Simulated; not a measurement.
# N2F6H6Sn2, r2SCAN: a self-consistent calculation at fixed positions

Program: an electronic-structure code (development build), plane waves with its own PAW datasets. The cell is a known structure type with other elements put in, then strained and with its atoms displaced. It was generated, and needn't be a real material.

## Input

Lengths are in Å, energies in eV and positions fractional. Keys for the starting density, mixing and convergence are left out.

```yaml
crystal:
  lattice:
    - [-5.76294, 0.061062, 0.107779]
    - [0.061062, -5.710367, 0.044609]
    - [-0.128157, 2.814777, 5.173716]
  atoms:
    - { symbol: "N", position: [0.764187, 0.344281, 0.181702] }
    - { symbol: "N", position: [0.22957, 0.853467, 0.183629] }
    - { symbol: F, position: [0.736967, 0.966525, 0.405836] }
    - { symbol: F, position: [0.275567, 0.472034, 0.408311] }
    - { symbol: F, position: [0.497315, 0.407709, 0.801145] }
    - { symbol: F, position: [0.49538, 0.922883, 0.821221] }
    - { symbol: H, position: [0.731924, 0.546518, 0.267232] }
    - { symbol: H, position: [0.277727, 0.73665, 0.286715] }
    - { symbol: H, position: [0.285408, 0.050222, 0.272227] }
    - { symbol: H, position: [0.715169, 0.230921, 0.269469] }
    - { symbol: Sn, position: [0.760296, 0.150906, 0.806416] }
    - { symbol: Sn, position: [0.23949, 0.662104, 0.794681] }
    - { symbol: H, position: [0.935493, 0.370263, 0.228584] }
    - { symbol: H, position: [0.0694, 0.861263, 0.242167] }
    - { symbol: F, position: [0.997591, 0.397963, 0.788144] }
    - { symbol: F, position: [0.993815, 0.890428, 0.78096] }
kpoints:
  mp_grid: { grid: [3, 4, 4], shift: [0.5, 0.5, 0.5] }
magnetization:
  spin_polarized: false
scf:
  occupations: { method: fermi_dirac }
  lower_state_search: "off"
hamiltonian:
  pseudopotentials: { kind: paw }
  xc: r2scan
basis:
  ecutwfc: 500
```

## Result

- Free energy: -17803.2278 eV per cell, -1112.7017 eV per atom (its zero depends on the PAW datasets)
- Energy extrapolated to zero smearing: -17803.2011 eV per cell
- Valence electrons: 86
- k-points at the start of the run: 24
- Spin: not polarised

Electrons near each atom are the smooth valence density's integral over a sphere (radii in Å: N 1.02, F 0.96, H 0.66, Sn 1.40). The spheres may overlap, only waves up to 11 Å⁻¹ are summed, and the values aren't ionic charges.

| Atom | Electrons |
|---|---|
| N 1 | 5.62 |
| N 2 | 5.54 |
| F 3 | 6.72 |
| F 4 | 6.74 |
| F 5 | 6.76 |
| F 6 | 6.81 |
| H 7 | 0.90 |
| H 8 | 0.74 |
| H 9 | 0.89 |
| H 10 | 0.91 |
| Sn 11 | 12.88 |
| Sn 12 | 12.82 |
| H 13 | 0.94 |
| H 14 | 1.07 |
| F 15 | 6.83 |
| F 16 | 6.84 |

Long-wave Fourier components of the smooth valence density, as its integral over the cell times exp(-iG·r), in electrons:

| h k l | d, Å | Re | Im |
|---|---|---|---|
| 1 0 0 | 5.759 | 1.65 | 0.11 |
| 0 0 1 | 5.193 | 6.95 | 26.0 |
| 0 1 0 | 5.037 | 0.91 | 0.22 |
| 0 1 -1 | 4.969 | 1.34 | -0.86 |
| 1 0 1 | 3.931 | 0.47 | 1.85 |
| 1 -1 1 | 3.833 | -19.2 | -17.6 |
| 1 -1 0 | 3.793 | -21.1 | 15.3 |
| 1 1 0 | 3.790 | 21.2 | 17.3 |
| 1 0 -1 | 3.786 | -0.04 | -0.31 |
| 1 1 -1 | 3.695 | 17.6 | -17.2 |
| 0 1 1 | 2.982 | 0.84 | -0.60 |
| 0 1 -2 | 2.939 | 0.18 | -1.70 |
| 2 0 0 | 2.879 | -12.4 | 1.67 |
| 0 2 -1 | 2.854 | -11.8 | 2.35 |

This state isn't known to be the ground state.
